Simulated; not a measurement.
# Rb2Ga14, a composed functional: a self-consistent calculation at fixed positions

Program: an electronic-structure code (development build), plane waves with its own PAW datasets. The cell matches entry 2106106 of the Crystallography Open Database, at 1.039 times its volume per atom.

## Input

Lengths are in Å, energies in eV and positions fractional. Keys for the starting density, mixing and convergence are left out.

```yaml
crystal:
  lattice:
    - [6.686001, 0.0, 0.0]
    - [-3.343, 5.790247, 0.0]
    - [-3.343, 1.930079, 9.643154]
  atoms:
    - { symbol: Rb, position: [0.1947, 0.8053, 0.5841] }
    - { symbol: Rb, position: [0.8053, 0.1947, 0.4159] }
    - { symbol: Ga, position: [0.1826, 0.8174, 0.9441] }
    - { symbol: Ga, position: [0.1826, 0.4211, 0.9441] }
    - { symbol: Ga, position: [0.5789, 0.8174, 0.9441] }
    - { symbol: Ga, position: [0.8174, 0.1826, 0.0559] }
    - { symbol: Ga, position: [0.4211, 0.1826, 0.0559] }
    - { symbol: Ga, position: [0.8174, 0.5789, 0.0559] }
    - { symbol: Ga, position: [0.456, 0.544, 0.368] }
    - { symbol: Ga, position: [0.544, 0.456, 0.632] }
    - { symbol: Ga, position: [0.2169, 0.7831, 0.2318] }
    - { symbol: Ga, position: [0.2169, 0.202, 0.2318] }
    - { symbol: Ga, position: [0.798, 0.7831, 0.2318] }
    - { symbol: Ga, position: [0.7831, 0.2169, 0.7682] }
    - { symbol: Ga, position: [0.202, 0.2169, 0.7682] }
    - { symbol: Ga, position: [0.7831, 0.798, 0.7682] }
kpoints:
  mp_grid: { grid: [3, 3, 2], shift: [0.5, 0.5, 0.0] }
magnetization:
  spin_polarized: false
scf:
  occupations: { method: fermi_dirac, width: 0.0137 }
  lower_state_search: "off"
hamiltonian:
  pseudopotentials: { kind: paw }
  xc: { exchange: r2scan, correlation: pbe }
basis:
  ecutwfc: 500
```

## Result

- Free energy: -59612.5063 eV per cell, -3725.7816 eV per atom (its zero depends on the PAW datasets)
- Energy extrapolated to zero smearing: -59612.5031 eV per cell
- Valence electrons: 200
- k-points at the start of the run: 8
- Spin: not polarised

Electrons near each atom are the smooth valence density's integral over a sphere (radii in Å: Rb 1.40, Ga 1.40). The spheres may overlap, only waves up to 11 Å⁻¹ are summed, and the values aren't ionic charges.

| Atom | Electrons |
|---|---|
| Rb 1 | 7.51 |
| Rb 2 | 7.51 |
| Ga 3 | 12.16 |
| Ga 4 | 12.15 |
| Ga 5 | 12.15 |
| Ga 6 | 12.16 |
| Ga 7 | 12.15 |
| Ga 8 | 12.15 |
| Ga 9 | 12.00 |
| Ga 10 | 12.00 |
| Ga 11 | 11.98 |
| Ga 12 | 11.97 |
| Ga 13 | 11.97 |
| Ga 14 | 11.98 |
| Ga 15 | 11.97 |
| Ga 16 | 11.97 |

Long-wave Fourier components of the smooth valence density, as its integral over the cell times exp(-iG·r), in electrons:

| h k l | d, Å | Re | Im |
|---|---|---|---|
| 0 0 1 | 9.643 | 47.8 | 0.00 |
| 1 0 0 | 5.678 | -2.57 | 0.00 |
| 1 -1 -1 | 5.678 | -2.57 | 0.00 |
| 0 1 0 | 5.678 | -2.57 | 0.00 |
| 1 0 -1 | 5.376 | 21.9 | 0.00 |
| 1 -1 0 | 5.376 | 22.0 | 0.00 |
| 0 1 1 | 5.376 | 21.9 | 0.00 |
| 0 0 2 | 4.822 | -9.97 | 0.00 |
| 1 0 1 | 4.520 | 0.97 | 0.00 |
| 1 -1 -2 | 4.520 | 0.99 | 0.00 |
| 0 1 -1 | 4.520 | 0.97 | 0.00 |
| 1 0 -2 | 4.093 | -21.8 | 0.00 |
| 1 -1 1 | 4.093 | -21.8 | 0.00 |
| 0 1 2 | 4.093 | -21.8 | 0.00 |

This state isn't known to be the ground state.
